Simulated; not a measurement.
# C2H6, RPBE: a self-consistent calculation at fixed positions

Program: an electronic-structure code (development build), plane waves with its own PAW datasets. The system is an isolated atom, molecule or cluster in a periodic box.

## Input

Lengths are in Å, energies in eV and positions fractional. Keys for the starting density, mixing and convergence are left out.

```yaml
crystal:
  lattice:
    - [14.728639, 0.0, 0.0]
    - [0.0, 14.159864, 0.0]
    - [0.0, 0.0, 13.746309]
  atoms:
    - { symbol: C, position: [0.538554887, 0.538018303, 0.508709154] }
    - { symbol: C, position: [0.464990006, 0.463397303, 0.499625313] }
    - { symbol: H, position: [0.60135482, 0.501849014, 0.513865128] }
    - { symbol: H, position: [0.540330324, 0.585341996, 0.450509818] }
    - { symbol: H, position: [0.527730362, 0.576845467, 0.572867098] }
    - { symbol: H, position: [0.472157606, 0.434682909, 0.427132902] }
    - { symbol: H, position: [0.39864518, 0.500450646, 0.502198089] }
    - { symbol: H, position: [0.468495741, 0.414658004, 0.553367632] }
kpoints:
  mp_grid: { grid: [1, 1, 1], shift: [0.0, 0.0, 0.0] }
magnetization:
  spin_polarized: false
scf:
  occupations: { method: fixed }
  lower_state_search: "off"
hamiltonian:
  pseudopotentials: { kind: paw }
  xc: rpbe
basis:
  ecutwfc: 420
```

## Result

- Free energy: -602.0288 eV per cell, -75.2536 eV per atom (its zero depends on the PAW datasets)
- Valence electrons: 14
- k-points at the start of the run: 1
- Spin: not polarised

Electrons near each atom are the smooth valence density's integral over a sphere (radii in Å: C 1.06, H 0.66). The spheres may overlap, only waves up to 11 Å⁻¹ are summed, and the values aren't ionic charges.

| Atom | Electrons |
|---|---|
| C 1 | 4.78 |
| C 2 | 4.72 |
| H 3 | 0.93 |
| H 4 | 0.94 |
| H 5 | 0.94 |
| H 6 | 0.90 |
| H 7 | 0.86 |
| H 8 | 0.99 |

Long-wave Fourier components of the smooth valence density, as its integral over the cell times exp(-iG·r), in electrons:

| h k l | d, Å | Re | Im |
|---|---|---|---|
| 1 0 0 | 14.729 | -13.0 | 0.13 |
| 0 1 0 | 14.160 | -13.0 | 0.11 |
| 0 0 1 | 13.746 | -13.4 | 0.32 |
| 1 1 0 | 10.208 | 11.3 | -0.21 |
| 1 -1 0 | 10.208 | 12.9 | -0.02 |
| 1 0 1 | 10.050 | 12.3 | -0.42 |
| 1 0 -1 | 10.050 | 12.6 | 0.17 |
| 0 1 1 | 9.863 | 12.3 | -0.40 |
| 0 1 -1 | 9.863 | 12.6 | 0.19 |
| 1 1 1 | 8.195 | -10.6 | 0.46 |
| 1 1 -1 | 8.195 | -11.0 | -0.06 |
| 1 -1 1 | 8.195 | -12.3 | 0.30 |
| 1 -1 -1 | 8.195 | -12.3 | -0.26 |
| 2 0 0 | 7.364 | 10.5 | -0.23 |

This state isn't known to be the ground state.
